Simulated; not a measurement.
# O4C8, r2SCAN: a self-consistent calculation at fixed positions

Program: an electronic-structure code (development build), plane waves with its own PAW datasets. The cell is a known structure type with other elements put in, at an estimated volume. It was generated, and needn't be a real material.

## Input

Lengths are in Å, energies in eV and positions fractional. Keys for the starting density, mixing and convergence are left out.

```yaml
crystal:
  lattice:
    - [5.538057, 0.0, 0.0]
    - [0.0, 5.538057, 0.0]
    - [0.0, 0.0, 5.538057]
  atoms:
    - { symbol: O, position: [0.0, 0.0, 0.0] }
    - { symbol: O, position: [0.5, 0.0, 0.5] }
    - { symbol: O, position: [0.5, 0.5, 0.0] }
    - { symbol: O, position: [0.0, 0.5, 0.5] }
    - { symbol: C, position: [0.117, 0.117, 0.117] }
    - { symbol: C, position: [0.383, 0.883, 0.617] }
    - { symbol: C, position: [0.617, 0.383, 0.883] }
    - { symbol: C, position: [0.883, 0.617, 0.383] }
    - { symbol: C, position: [0.883, 0.883, 0.883] }
    - { symbol: C, position: [0.617, 0.117, 0.383] }
    - { symbol: C, position: [0.383, 0.617, 0.117] }
    - { symbol: C, position: [0.117, 0.383, 0.617] }
kpoints:
  mp_grid: { grid: [3, 3, 3], shift: [0.5, 0.5, 0.5] }
magnetization:
  spin_polarized: false
scf:
  occupations: { method: fermi_dirac, width: 0.0181 }
  lower_state_search: "off"
hamiltonian:
  pseudopotentials: { kind: paw }
  xc: r2scan
basis:
  ecutwfc: 500
```

## Result

- Free energy: -4243.5909 eV per cell, -353.6326 eV per atom (its zero depends on the PAW datasets)
- Energy extrapolated to zero smearing: -4243.5730 eV per cell
- Valence electrons: 56
- k-points at the start of the run: 4
- Spin: not polarised

Electrons near each atom are the smooth valence density's integral over a sphere (radii in Å: O 0.95, C 1.06). The spheres may overlap, only waves up to 11 Å⁻¹ are summed, and the values aren't ionic charges.

| Atom | Electrons |
|---|---|
| O 1 | 6.64 |
| O 2 | 6.64 |
| O 3 | 6.64 |
| O 4 | 6.64 |
| C 5 | 4.82 |
| C 6 | 4.82 |
| C 7 | 4.82 |
| C 8 | 4.82 |
| C 9 | 4.82 |
| C 10 | 4.82 |
| C 11 | 4.82 |
| C 12 | 4.82 |

Long-wave Fourier components of the smooth valence density, as its integral over the cell times exp(-iG·r), in electrons:

| h k l | d, Å | Re | Im |
|---|---|---|---|
| 1 1 1 | 3.197 | 24.6 | 0.00 |
| 1 1 -1 | 3.197 | 24.6 | 0.00 |
| 1 -1 1 | 3.197 | 24.6 | 0.00 |
| 1 -1 -1 | 3.197 | 24.6 | 0.00 |
| 0 0 2 | 2.769 | 16.8 | 0.00 |
| 0 2 0 | 2.769 | 16.8 | 0.00 |
| 2 0 0 | 2.769 | 16.8 | 0.00 |
| 0 2 1 | 2.477 | -9.66 | 0.00 |
| 0 2 -1 | 2.477 | 9.66 | 0.00 |
| 1 0 2 | 2.477 | -9.66 | 0.00 |
| 1 0 -2 | 2.477 | 9.66 | 0.00 |
| 2 1 0 | 2.477 | -9.66 | 0.00 |
| 2 -1 0 | 2.477 | 9.66 | 0.00 |
| 1 1 2 | 2.261 | -5.88 | 0.00 |

This state isn't known to be the ground state.
